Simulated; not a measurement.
# Na2Se, PBE: a self-consistent calculation at fixed positions

Program: an electronic-structure code (development build), plane waves with its own PAW datasets. The cell is a known structure type with other elements put in, at an estimated volume. It was generated, and needn't be a real material.

## Input

Lengths are in Å, energies in eV and positions fractional. Keys for the starting density, mixing and convergence are left out.

```yaml
crystal:
  lattice:
    - [0.0, 3.343942, 3.343942]
    - [3.343942, 0.0, 3.343942]
    - [3.343942, 3.343942, 0.0]
  atoms:
    - { symbol: Na, position: [0.25, 0.25, 0.25] }
    - { symbol: Na, position: [0.75, 0.75, 0.75] }
    - { symbol: Se, position: [0.0, 0.0, 0.0] }
kpoints:
  mp_grid: { grid: [5, 5, 5], shift: [0.0, 0.0, 0.0] }
magnetization:
  spin_polarized: false
scf:
  occupations: { method: fermi_dirac, width: 0.015 }
  lower_state_search: "off"
hamiltonian:
  pseudopotentials: { kind: paw }
  xc: pbe
basis:
  ecutwfc: 420
```

## Result

- Free energy: -8445.0970 eV per cell, -2815.0323 eV per atom (its zero depends on the PAW datasets)
- Energy extrapolated to zero smearing: -8445.0970 eV per cell
- Valence electrons: 34
- k-points at the start of the run: 10
- Spin: not polarised

Electrons near each atom are the smooth valence density's integral over a sphere (radii in Å: Na 1.40, Se 1.40). The spheres may overlap, only waves up to 11 Å⁻¹ are summed, and the values aren't ionic charges.

| Atom | Electrons |
|---|---|
| Na 1 | 8.32 |
| Na 2 | 8.32 |
| Se 3 | 15.08 |

Long-wave Fourier components of the smooth valence density, as its integral over the cell times exp(-iG·r), in electrons:

| h k l | d, Å | Re | Im |
|---|---|---|---|
| 0 0 1 | 3.861 | 12.7 | 0.00 |
| 0 1 0 | 3.861 | 12.7 | 0.00 |
| 1 0 0 | 3.861 | 12.7 | 0.00 |
| 1 1 1 | 3.861 | 12.7 | 0.00 |
| 0 1 1 | 3.344 | -2.15 | 0.00 |
| 1 0 1 | 3.344 | -2.15 | 0.00 |
| 1 1 0 | 3.344 | -2.15 | 0.00 |
| 0 1 -1 | 2.365 | 20.9 | 0.00 |
| 1 0 -1 | 2.365 | 20.9 | 0.00 |
| 1 1 2 | 2.365 | 20.9 | 0.00 |
| 1 2 1 | 2.365 | 20.9 | 0.00 |
| 1 -1 0 | 2.365 | 20.9 | 0.00 |
| 2 1 1 | 2.365 | 20.9 | 0.00 |
| 1 1 -1 | 2.017 | 7.74 | 0.00 |

This state isn't known to be the ground state.
